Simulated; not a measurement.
# F6RhYb2, PBE: a self-consistent calculation at fixed positions

Program: an electronic-structure code (development build), plane waves with its own PAW datasets. The cell is a known structure type with other elements put in, then strained and with its atoms displaced. It was generated, and needn't be a real material.

## Input

Lengths are in Å, energies in eV and positions fractional. Keys for the starting density, mixing and convergence are left out.

```yaml
crystal:
  lattice:
    - [5.360857, 0.036237, 0.038896]
    - [-2.649047, 4.695904, 0.006355]
    - [0.031333, 0.024002, 4.493754]
  atoms:
    - { symbol: F, position: [0.138715, 0.840939, 0.248029] }
    - { symbol: F, position: [0.149278, 0.304402, 0.247047] }
    - { symbol: F, position: [0.700208, 0.850321, 0.258489] }
    - { symbol: F, position: [0.841316, 0.150131, 0.75562] }
    - { symbol: F, position: [0.297492, 0.154959, 0.753211] }
    - { symbol: F, position: [0.858705, 0.699569, 0.756506] }
    - { symbol: Rh, position: [0.005426, 0.006635, 0.003544] }
    - { symbol: Yb, position: [0.338788, 0.671933, 0.738192] }
    - { symbol: Yb, position: [0.665447, 0.334745, 0.266979] }
kpoints:
  mp_grid: { grid: [4, 4, 4], shift: [0.0, 0.0, 0.0] }
magnetization:
  spin_polarized: false
scf:
  occupations: { method: fermi_dirac }
  lower_state_search: "off"
hamiltonian:
  pseudopotentials: { kind: paw }
  xc: pbe
basis:
  ecutwfc: 420
```

## Result

- Free energy: -38843.2731 eV per cell, -4315.9192 eV per atom (its zero depends on the PAW datasets)
- Energy extrapolated to zero smearing: -38843.2298 eV per cell
- Valence electrons: 107
- k-points at the start of the run: 36
- Spin: not polarised

Electrons near each atom are the smooth valence density's integral over a sphere (radii in Å: F 0.96, Rh 1.40, Yb 1.40). The spheres may overlap, only waves up to 11 Å⁻¹ are summed, and the values aren't ionic charges.

| Atom | Electrons |
|---|---|
| F 1 | 6.85 |
| F 2 | 6.84 |
| F 3 | 6.82 |
| F 4 | 6.82 |
| F 5 | 6.86 |
| F 6 | 6.81 |
| Rh 7 | 18.93 |
| Yb 8 | 21.99 |
| Yb 9 | 21.99 |

Long-wave Fourier components of the smooth valence density, as its integral over the cell times exp(-iG·r), in electrons:

| h k l | d, Å | Re | Im |
|---|---|---|---|
| 0 1 0 | 4.713 | 4.52 | -0.02 |
| 1 0 0 | 4.686 | 4.48 | 0.08 |
| 1 -1 0 | 4.633 | 4.55 | -0.09 |
| 0 0 1 | 4.493 | 10.3 | -0.24 |
| 1 0 1 | 3.272 | 35.5 | -2.01 |
| 0 1 1 | 3.270 | -9.38 | 0.26 |
| 1 -1 1 | 3.237 | -9.36 | -0.52 |
| 0 1 -1 | 3.235 | 34.7 | -0.93 |
| 1 0 -1 | 3.215 | -8.80 | -0.13 |
| 1 -1 -1 | 3.214 | 34.7 | 1.03 |
| 1 1 0 | 2.727 | 31.6 | -0.41 |
| 1 -2 0 | 2.695 | 31.0 | 1.72 |
| 2 -1 0 | 2.680 | 31.3 | -2.07 |
| 0 2 0 | 2.357 | -20.2 | 0.01 |

This state isn't known to be the ground state.
